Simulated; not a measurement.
# PdNiO2, BLYP +U: a self-consistent calculation at fixed positions

Program: an electronic-structure code (development build), plane waves with its own PAW datasets. The cell is a known structure type with other elements put in, then strained and with its atoms displaced. It was generated, and needn't be a real material.

## Input

Lengths are in Å, energies in eV and positions fractional. Keys for the starting density, mixing and convergence are left out.

```yaml
crystal:
  lattice:
    - [1.415686, 2.518472, -0.01411]
    - [-1.407966, 2.514015, 0.03261]
    - [-0.100447, -1.655119, 6.003735]
  atoms:
    - { symbol: Pd, position: [0.999981, 0.991017, 0.98942], spin: 1.0 }
    - { symbol: Ni, position: [0.509416, 0.498001, 0.500147], spin: 2.0 }
    - { symbol: O, position: [0.107823, 0.122665, 0.332296] }
    - { symbol: O, position: [0.878161, 0.896781, 0.665625] }
kpoints:
  mp_grid: { grid: [7, 7, 3], shift: [0.5, 0.0, 0.5] }
magnetization:
  spin_polarized: true
scf:
  occupations: { method: fermi_dirac }
  lower_state_search: "off"
hamiltonian:
  pseudopotentials: { kind: paw }
  xc: blyp
  hubbard:
    projectors: all-electron-ortho-atomic
    sites:
      - { species: Ni, l: d, u_eff: 2.37 }
      - { species: Pd, l: d, u_eff: 3.53 }
      - { species: O, l: p, u_eff: 5.1 }
basis:
  ecutwfc: 420
```

## Result

- Free energy: -13966.3013 eV per cell, -3491.5753 eV per atom (its zero depends on the PAW datasets)
- Energy extrapolated to zero smearing: -13966.2742 eV per cell
- Valence electrons: 48
- k-points at the start of the run: 74
- Spin: collinear
- Total spin moment of the cell: about 1.1 μB

Electrons near each atom are the smooth valence density's integral over a sphere (radii in Å: Pd 1.40, Ni 1.38, O 0.95). The spheres may overlap, only waves up to 11 Å⁻¹ are summed, and the values aren't ionic charges. The spin moments are the program's own, from other spheres that don't overlap.

| Atom | Electrons | Spin moment, μB |
|---|---|---|
| Pd 1 | 17.37 | 0.04 |
| Ni 2 | 18.48 | 1.05 |
| O 3 | 5.75 | -0.02 |
| O 4 | 5.81 | -0.01 |

Long-wave Fourier components of the smooth valence density, as its integral over the cell times exp(-iG·r), in electrons:

| h k l | d, Å | Re | Im |
|---|---|---|---|
| 0 0 1 | 6.007 | -6.17 | 1.02 |
| 0 0 2 | 3.004 | 20.5 | 1.47 |
| 1 1 -1 | 2.490 | 3.70 | 0.31 |
| 0 1 0 | 2.446 | 3.29 | 0.04 |
| 1 0 0 | 2.434 | 3.20 | 0.96 |
| 1 1 0 | 2.428 | 22.5 | -0.03 |
| 1 0 -1 | 2.393 | 22.6 | -1.25 |
| 0 1 -1 | 2.352 | 22.2 | -0.04 |
| 1 1 -2 | 2.190 | 13.2 | -0.96 |
| 0 1 1 | 2.188 | 13.1 | 1.52 |
| 1 0 1 | 2.140 | 12.8 | -0.44 |
| 1 1 1 | 2.071 | -8.83 | 1.54 |
| 1 0 -2 | 2.059 | -8.95 | -0.60 |
| 0 0 3 | 2.002 | 3.13 | 1.67 |

This state isn't known to be the ground state.
